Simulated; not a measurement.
# Ca4Zn4As6, r2SCAN: a self-consistent calculation at fixed positions

Program: an electronic-structure code (development build), plane waves with its own PAW datasets. The cell is a known structure type with other elements put in, then strained and with its atoms displaced. It was generated, and needn't be a real material.

## Input

Lengths are in Å, energies in eV and positions fractional. Keys for the starting density, mixing and convergence are left out.

```yaml
crystal:
  lattice:
    - [0.020747, 4.178699, 0.001141]
    - [7.80044, -2.050264, -0.030749]
    - [-0.880077, 2.082156, -9.233699]
  atoms:
    - { symbol: Ca, position: [0.279347, 0.889039, 0.330781] }
    - { symbol: Ca, position: [0.735563, 0.144225, 0.67022] }
    - { symbol: Ca, position: [0.337136, 0.748742, 0.96638] }
    - { symbol: Ca, position: [0.640994, 0.276479, 0.062189] }
    - { symbol: Zn, position: [0.059628, 0.774313, 0.654858] }
    - { symbol: Zn, position: [0.956768, 0.233818, 0.292984] }
    - { symbol: Zn, position: [0.400737, 0.485833, 0.663567] }
    - { symbol: Zn, position: [0.628871, 0.544434, 0.335392] }
    - { symbol: As, position: [0.034433, 0.018028, 0.890331] }
    - { symbol: As, position: [0.932753, 0.970849, 0.121015] }
    - { symbol: As, position: [0.177457, 0.538305, 0.180071] }
    - { symbol: As, position: [0.868834, 0.4856, 0.813402] }
    - { symbol: As, position: [0.377529, 0.256052, 0.492429] }
    - { symbol: As, position: [0.568451, 0.766457, 0.521612] }
kpoints:
  mp_grid: { grid: [5, 3, 2], shift: [0.0, 0.5, 0.0] }
magnetization:
  spin_polarized: false
scf:
  occupations: { method: fermi_dirac }
  lower_state_search: "off"
hamiltonian:
  pseudopotentials: { kind: paw }
  xc: r2scan
basis:
  ecutwfc: 500
```

## Result

- Free energy: -49787.6358 eV per cell, -3556.2597 eV per atom (its zero depends on the PAW datasets)
- Energy extrapolated to zero smearing: -49787.6282 eV per cell
- Valence electrons: 178
- k-points at the start of the run: 16
- Spin: not polarised

Electrons near each atom are the smooth valence density's integral over a sphere (radii in Å: Ca 1.40, Zn 1.40, As 1.40). The spheres may overlap, only waves up to 11 Å⁻¹ are summed, and the values aren't ionic charges.

| Atom | Electrons |
|---|---|
| Ca 1 | 8.48 |
| Ca 2 | 8.46 |
| Ca 3 | 8.52 |
| Ca 4 | 8.44 |
| Zn 5 | 11.32 |
| Zn 6 | 11.20 |
| Zn 7 | 11.49 |
| Zn 8 | 11.35 |
| As 9 | 14.34 |
| As 10 | 14.43 |
| As 11 | 14.26 |
| As 12 | 14.24 |
| As 13 | 14.25 |
| As 14 | 14.43 |

Long-wave Fourier components of the smooth valence density, as its integral over the cell times exp(-iG·r), in electrons:

| h k l | d, Å | Re | Im |
|---|---|---|---|
| 0 0 1 | 9.238 | -8.07 | -2.37 |
| 0 1 0 | 7.777 | -7.46 | 3.80 |
| 0 1 -1 | 6.239 | 17.0 | 0.17 |
| 0 1 1 | 5.697 | 4.98 | -2.81 |
| 0 0 2 | 4.619 | -6.98 | -9.35 |
| 0 1 -2 | 4.142 | 15.5 | 3.08 |
| 1 0 0 | 3.972 | 10.3 | -2.99 |
| 1 -1 1 | 3.952 | 2.08 | -0.99 |
| 1 0 1 | 3.932 | 28.2 | 4.02 |
| 1 -1 0 | 3.914 | 10.4 | 3.75 |
| 0 2 0 | 3.889 | 6.65 | 1.32 |
| 0 1 2 | 3.820 | 26.0 | 5.29 |
| 0 2 -1 | 3.708 | 34.6 | -2.38 |
| 0 2 1 | 3.471 | 32.8 | -0.19 |

This state isn't known to be the ground state.
